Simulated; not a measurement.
# CrSe, r2SCAN: a self-consistent calculation at fixed positions

Program: an electronic-structure code (development build), plane waves with its own PAW datasets. The cell is a known structure type with other elements put in, then strained and with its atoms displaced. It was generated, and needn't be a real material.

## Input

Lengths are in Å, energies in eV and positions fractional. Keys for the starting density, mixing and convergence are left out.

```yaml
crystal:
  lattice:
    - [-0.000268, 2.613655, 2.613677]
    - [2.615633, -0.001092, 2.614502]
    - [2.614967, 2.613812, -0.000426]
  atoms:
    - { symbol: Cr, position: [0.970797, 0.981626, 0.016977] }
    - { symbol: Se, position: [0.502743, 0.517904, 0.50255] }
kpoints:
  mp_grid: { grid: [6, 6, 6], shift: [0.0, 0.0, 0.0] }
magnetization:
  spin_polarized: false
scf:
  occupations: { method: fermi_dirac, width: 0.1146 }
  lower_state_search: "off"
hamiltonian:
  pseudopotentials: { kind: paw }
  xc: r2scan
basis:
  ecutwfc: 500
```

## Result

- Free energy: -8859.7359 eV per cell, -4429.8680 eV per atom (its zero depends on the PAW datasets)
- Energy extrapolated to zero smearing: -8859.6055 eV per cell
- Valence electrons: 30
- k-points at the start of the run: 112
- Spin: not polarised

Electrons near each atom are the smooth valence density's integral over a sphere (radii in Å: Cr 1.40, Se 1.40). The spheres may overlap, only waves up to 11 Å⁻¹ are summed, and the values aren't ionic charges.

| Atom | Electrons |
|---|---|
| Cr 1 | 13.14 |
| Se 2 | 15.28 |

Long-wave Fourier components of the smooth valence density, as the integral over the cell of the density times exp(-iG·r), in electrons:

| h k l | d, Å | Re | Im |
|---|---|---|---|
| 0 1 0 | 3.020 | -1.53 | 2.36 |
| 0 0 1 | 3.019 | -1.59 | -0.85 |
| 1 0 0 | 3.019 | -1.70 | 1.95 |
| 1 1 1 | 3.018 | -1.59 | 3.46 |
| 0 1 1 | 2.615 | 18.3 | -1.18 |
| 1 1 0 | 2.614 | 17.9 | 1.25 |
| 1 0 1 | 2.614 | 18.3 | 0.33 |
| 1 -1 0 | 1.849 | 13.2 | 1.10 |
| 1 2 1 | 1.849 | 12.7 | 0.03 |
| 0 1 -1 | 1.849 | 13.1 | 0.66 |
| 1 0 -1 | 1.849 | 13.0 | 1.74 |
| 1 1 2 | 1.849 | 13.1 | -0.63 |
| 2 1 1 | 1.848 | 12.7 | 1.09 |
| 0 2 1 | 1.577 | -0.89 | 2.04 |

This state isn't known to be the ground state. Spin polarisation was switched off, and a magnetic state may lie much lower.
